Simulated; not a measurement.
# Si2Pt2LaB, r2SCAN: a self-consistent calculation at fixed positions

Program: an electronic-structure code (development build), plane waves with its own PAW datasets. The cell is a crystal's, with a point defect. It was generated, and needn't be a real material.

## Input

Lengths are in Å, energies in eV and positions fractional. Keys for the starting density, mixing and convergence are left out.

```yaml
crystal:
  lattice:
    - [-0.026389, 4.449515, -0.019811]
    - [4.481862, -0.026389, 0.033265]
    - [2.189606, 2.234271, -5.129164]
  atoms:
    - { symbol: Si, position: [0.404255, 0.379389, 0.257721] }
    - { symbol: Si, position: [0.613321, 0.61889, 0.74259] }
    - { symbol: Pt, position: [0.754663, 0.247537, 0.491711] }
    - { symbol: Pt, position: [0.251163, 0.746538, 0.492872] }
    - { symbol: La, position: [0.988545, 0.997664, 0.993598] }
    - { symbol: B, position: [0.194941, 0.131051, 0.523358] }
kpoints:
  mp_grid: { grid: [5, 4, 4], shift: [0.0, 0.0, 0.0] }
magnetization:
  spin_polarized: false
scf:
  occupations: { method: fermi_dirac }
  lower_state_search: "off"
hamiltonian:
  pseudopotentials: { kind: paw }
  xc: r2scan
basis:
  ecutwfc: 500
```

## Result

- Free energy: -32771.4147 eV per cell, -5461.9024 eV per atom (its zero depends on the PAW datasets)
- Energy extrapolated to zero smearing: -32771.3647 eV per cell
- Valence electrons: 58
- k-points at the start of the run: 42
- Spin: not polarised

Electrons near each atom are the smooth valence density's integral over a sphere (radii in Å: Si 1.40, Pt 1.40, La 1.40, B 1.15). The spheres may overlap, only waves up to 11 Å⁻¹ are summed, and the values aren't ionic charges.

| Atom | Electrons |
|---|---|
| Si 1 | 4.42 |
| Si 2 | 3.34 |
| Pt 3 | 17.26 |
| Pt 4 | 17.48 |
| La 5 | 8.24 |
| B 6 | 4.18 |

Long-wave Fourier components of the smooth valence density, as its integral over the cell times exp(-iG·r), in electrons:

| h k l | d, Å | Re | Im |
|---|---|---|---|
| 0 0 1 | 5.135 | -25.1 | -0.81 |
| 0 1 0 | 4.130 | 4.51 | -1.49 |
| 1 0 1 | 4.096 | 3.16 | 2.88 |
| 0 1 1 | 4.085 | 2.30 | 2.09 |
| 1 0 0 | 4.070 | 3.86 | -1.33 |
| 1 -1 0 | 3.176 | -14.6 | 0.28 |
| 1 1 1 | 3.139 | -15.1 | 0.65 |
| 0 1 -1 | 2.740 | 3.54 | 0.73 |
| 1 0 2 | 2.725 | 4.73 | -0.85 |
| 1 -1 1 | 2.722 | 21.6 | 1.19 |
| 1 0 -1 | 2.702 | 3.28 | 1.21 |
| 0 1 2 | 2.701 | 5.10 | -0.75 |
| 1 1 0 | 2.683 | 22.2 | -0.85 |
| 1 -1 -1 | 2.681 | 21.3 | -1.15 |

This state isn't known to be the ground state.
